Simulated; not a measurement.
# Ga2Li2O4, HSE06: a self-consistent calculation at fixed positions

Program: an electronic-structure code (development build), plane waves with its own PAW datasets. The cell is a known structure type with other elements put in, at an estimated volume. It was generated, and needn't be a real material.

## Input

Lengths are in Å, energies in eV and positions fractional. Keys for the starting density, mixing and convergence are left out.

```yaml
crystal:
  lattice:
    - [0.0, 4.122652, 0.0]
    - [4.122652, 0.0, 0.0]
    - [2.061326, 2.061326, -4.401388]
  atoms:
    - { symbol: Ga, position: [0.0, 0.0, 0.0] }
    - { symbol: Ga, position: [0.75, 0.25, 0.5] }
    - { symbol: Li, position: [0.5, 0.5, 0.0] }
    - { symbol: Li, position: [0.25, 0.75, 0.5] }
    - { symbol: O, position: [0.25, 0.25, 0.5] }
    - { symbol: O, position: [0.0, 0.5, 0.0] }
    - { symbol: O, position: [0.5, 0.0, 0.0] }
    - { symbol: O, position: [0.75, 0.75, 0.5] }
kpoints:
  mp_grid: { grid: [3, 3, 3], shift: [0, 0, 0] }
magnetization:
  spin_polarized: false
scf:
  occupations: { method: fermi_dirac }
hamiltonian:
  pseudopotentials: { kind: paw }
  xc: hse06
basis:
  ecutwfc: 420
```

## Result

The hybrid ran on the mesh above. Its free energy and density were then corrected to a 5×5×4 mesh, by adding the change that a PBE run showed between the two meshes.

- Free energy: -10250.1088 eV per cell, -1281.2636 eV per atom (its zero depends on the PAW datasets)
- Valence electrons: 56
- k-points at the start of the run: 6
- Spin: not polarised

Electrons near each atom are the smooth valence density's integral over a sphere (radii in Å: Ga 1.40, Li 1.40, O 0.95). The spheres may overlap, only waves up to 11 Å⁻¹ are summed, and the values aren't ionic charges.

| Atom | Electrons |
|---|---|
| Ga 1 | 12.23 |
| Ga 2 | 12.23 |
| Li 3 | 3.51 |
| Li 4 | 3.51 |
| O 5 | 5.72 |
| O 6 | 5.72 |
| O 7 | 5.72 |
| O 8 | 5.72 |

Long-wave Fourier components of the smooth valence density, as the integral over the cell of the density times exp(-iG·r), in electrons:

| h k l | d, Å | Re | Im |
|---|---|---|---|
| 0 1 0 | 3.733 | 7.73 | -7.73 |
| 0 1 1 | 3.733 | 7.73 | 7.73 |
| 1 0 0 | 3.733 | 7.73 | 7.73 |
| 1 0 1 | 3.733 | 7.73 | -7.73 |
| 1 1 0 | 2.430 | 4.01 | 0.00 |
| 1 1 2 | 2.430 | 4.01 | 0.00 |
| 1 -1 1 | 2.430 | 4.01 | 0.00 |
| 1 -1 -1 | 2.430 | 4.01 | 0.00 |
| 0 1 2 | 2.391 | 6.18 | -6.18 |
| 0 1 -1 | 2.391 | 6.18 | 6.18 |
| 1 0 2 | 2.391 | 6.18 | 6.18 |
| 1 0 -1 | 2.391 | 6.18 | -6.18 |
| 0 0 2 | 2.201 | 31.9 | 0.00 |
| 0 2 1 | 2.061 | 30.0 | 0.00 |

This state isn't known to be the ground state.
